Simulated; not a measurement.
# Cu8TbAs4, PBE: a self-consistent calculation at fixed positions

Program: an electronic-structure code (development build), plane waves with its own PAW datasets. The cell is a known structure type with other elements put in, then strained and with its atoms displaced. It was generated, and needn't be a real material.

## Input

Lengths are in Å, energies in eV and positions fractional. Keys for the starting density, mixing and convergence are left out.

```yaml
crystal:
  lattice:
    - [-0.036774, 0.016602, 4.052625]
    - [5.219192, -5.127601, 1.956011]
    - [5.439537, 5.311172, -2.052881]
  atoms:
    - { symbol: Cu, position: [0.351608, 0.648103, 0.374099] }
    - { symbol: Cu, position: [0.019879, 0.605196, 0.631609] }
    - { symbol: Cu, position: [0.625618, 0.368265, 0.6345] }
    - { symbol: Cu, position: [0.987211, 0.392005, 0.334069] }
    - { symbol: Cu, position: [0.692279, 0.528672, 0.888335] }
    - { symbol: Cu, position: [0.176421, 0.096106, 0.563395] }
    - { symbol: Cu, position: [0.362808, 0.468502, 0.148678] }
    - { symbol: Cu, position: [0.823922, 0.9088, 0.487952] }
    - { symbol: Tb, position: [0.989965, 0.017539, 0.000943] }
    - { symbol: As, position: [0.429838, 0.798359, 0.66555] }
    - { symbol: As, position: [0.233, 0.322355, 0.806158] }
    - { symbol: As, position: [0.606612, 0.170119, 0.320603] }
    - { symbol: As, position: [0.755889, 0.667716, 0.173933] }
kpoints:
  mp_grid: { grid: [5, 3, 3], shift: [0.5, 0.0, 0.0] }
magnetization:
  spin_polarized: false
scf:
  occupations: { method: fermi_dirac }
  lower_state_search: "off"
hamiltonian:
  pseudopotentials: { kind: paw }
  xc: pbe
basis:
  ecutwfc: 420
```

## Result

- Free energy: -82365.3060 eV per cell, -6335.7928 eV per atom (its zero depends on the PAW datasets)
- Energy extrapolated to zero smearing: -82364.8103 eV per cell
- Valence electrons: 231
- k-points at the start of the run: 23
- Spin: not polarised

Electrons near each atom are the smooth valence density's integral over a sphere (radii in Å: Cu 1.40, Tb 1.40, As 1.40). The spheres may overlap, only waves up to 11 Å⁻¹ are summed, and the values aren't ionic charges.

| Atom | Electrons |
|---|---|
| Cu 1 | 18.69 |
| Cu 2 | 18.65 |
| Cu 3 | 18.64 |
| Cu 4 | 18.63 |
| Cu 5 | 18.59 |
| Cu 6 | 18.72 |
| Cu 7 | 18.74 |
| Cu 8 | 18.79 |
| Tb 9 | 16.72 |
| As 10 | 14.30 |
| As 11 | 14.23 |
| As 12 | 14.17 |
| As 13 | 14.22 |

Long-wave Fourier components of the smooth valence density, as its integral over the cell times exp(-iG·r), in electrons:

| h k l | d, Å | Re | Im |
|---|---|---|---|
| 0 0 1 | 7.594 | -40.9 | 1.15 |
| 0 1 0 | 7.333 | -41.9 | -1.06 |
| 0 1 1 | 5.326 | -11.7 | 0.28 |
| 0 1 -1 | 5.225 | -15.6 | -10.1 |
| 1 0 -1 | 3.811 | -9.45 | 3.90 |
| 0 0 2 | 3.797 | -1.15 | -13.6 |
| 1 0 0 | 3.789 | 4.89 | 3.76 |
| 1 1 -1 | 3.767 | -16.3 | -3.93 |
| 1 1 0 | 3.764 | 11.7 | -2.83 |
| 0 2 0 | 3.667 | 27.7 | -5.98 |
| 0 1 2 | 3.398 | 57.7 | 7.71 |
| 0 1 -2 | 3.346 | 34.3 | 12.6 |
| 0 2 1 | 3.327 | 9.11 | -4.13 |
| 0 2 -1 | 3.277 | 34.4 | 0.24 |

This state isn't known to be the ground state.
